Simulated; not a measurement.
# GdRu5, r2SCAN: a self-consistent calculation at fixed positions

Program: an electronic-structure code (development build), plane waves with its own PAW datasets. The cell is a known structure type with other elements put in, then strained and with its atoms displaced. It was generated, and needn't be a real material.

## Input

Lengths are in Å, energies in eV and positions fractional. Keys for the starting density, mixing and convergence are left out.

```yaml
crystal:
  lattice:
    - [5.873677, 0.051559, -0.124557]
    - [-2.892187, 5.134263, -0.00858]
    - [-0.068571, -0.045044, 3.232644]
  atoms:
    - { symbol: Gd, position: [0.99971, 0.004729, 0.0048] }
    - { symbol: Ru, position: [0.32268, 0.658174, 0.997765] }
    - { symbol: Ru, position: [0.662632, 0.334929, 0.011465] }
    - { symbol: Ru, position: [0.511511, 0.001033, 0.493592] }
    - { symbol: Ru, position: [0.493169, 0.499618, 0.502707] }
    - { symbol: Ru, position: [0.993626, 0.498426, 0.50087] }
kpoints:
  mp_grid: { grid: [4, 4, 6], shift: [0.5, 0.0, 0.0] }
magnetization:
  spin_polarized: false
scf:
  occupations: { method: fermi_dirac }
  lower_state_search: standard
hamiltonian:
  pseudopotentials: { kind: paw }
  xc: r2scan
basis:
  ecutwfc: 500
```

## Result

- Free energy: -38787.0411 eV per cell, -6464.5069 eV per atom (its zero depends on the PAW datasets)
- Energy extrapolated to zero smearing: -38786.8665 eV per cell
- Valence electrons: 98
- k-points at the start of the run: 48
- Spin: not polarised

Electrons near each atom are the smooth valence density's integral over a sphere (radii in Å: Gd 1.40, Ru 1.40). The spheres may overlap, only waves up to 11 Å⁻¹ are summed, and the values aren't ionic charges.

| Atom | Electrons |
|---|---|
| Gd 1 | 15.85 |
| Ru 2 | 16.08 |
| Ru 3 | 16.09 |
| Ru 4 | 15.64 |
| Ru 5 | 15.79 |
| Ru 6 | 15.77 |

Long-wave Fourier components of the smooth valence density, as its integral over the cell times exp(-iG·r), in electrons:

| h k l | d, Å | Re | Im |
|---|---|---|---|
| 0 1 0 | 5.158 | -12.8 | -0.99 |
| 1 0 0 | 5.138 | -11.6 | 0.36 |
| 1 -1 0 | 5.065 | -11.8 | 1.16 |
| 0 0 1 | 3.230 | 0.87 | -1.12 |
| 1 1 0 | 2.989 | 19.9 | 1.73 |
| 1 -2 0 | 2.946 | 19.7 | 1.08 |
| 2 -1 0 | 2.935 | 19.6 | -1.07 |
| 1 0 -1 | 2.798 | 9.52 | -1.29 |
| 0 1 -1 | 2.771 | 10.0 | 0.29 |
| 1 -1 -1 | 2.752 | 10.5 | -0.97 |
| 0 1 1 | 2.704 | 8.44 | -0.89 |
| 1 -1 1 | 2.695 | 9.04 | -0.16 |
| 1 0 1 | 2.674 | 10.4 | -0.76 |
| 0 2 0 | 2.579 | 26.6 | -0.77 |

This state isn't known to be the ground state.
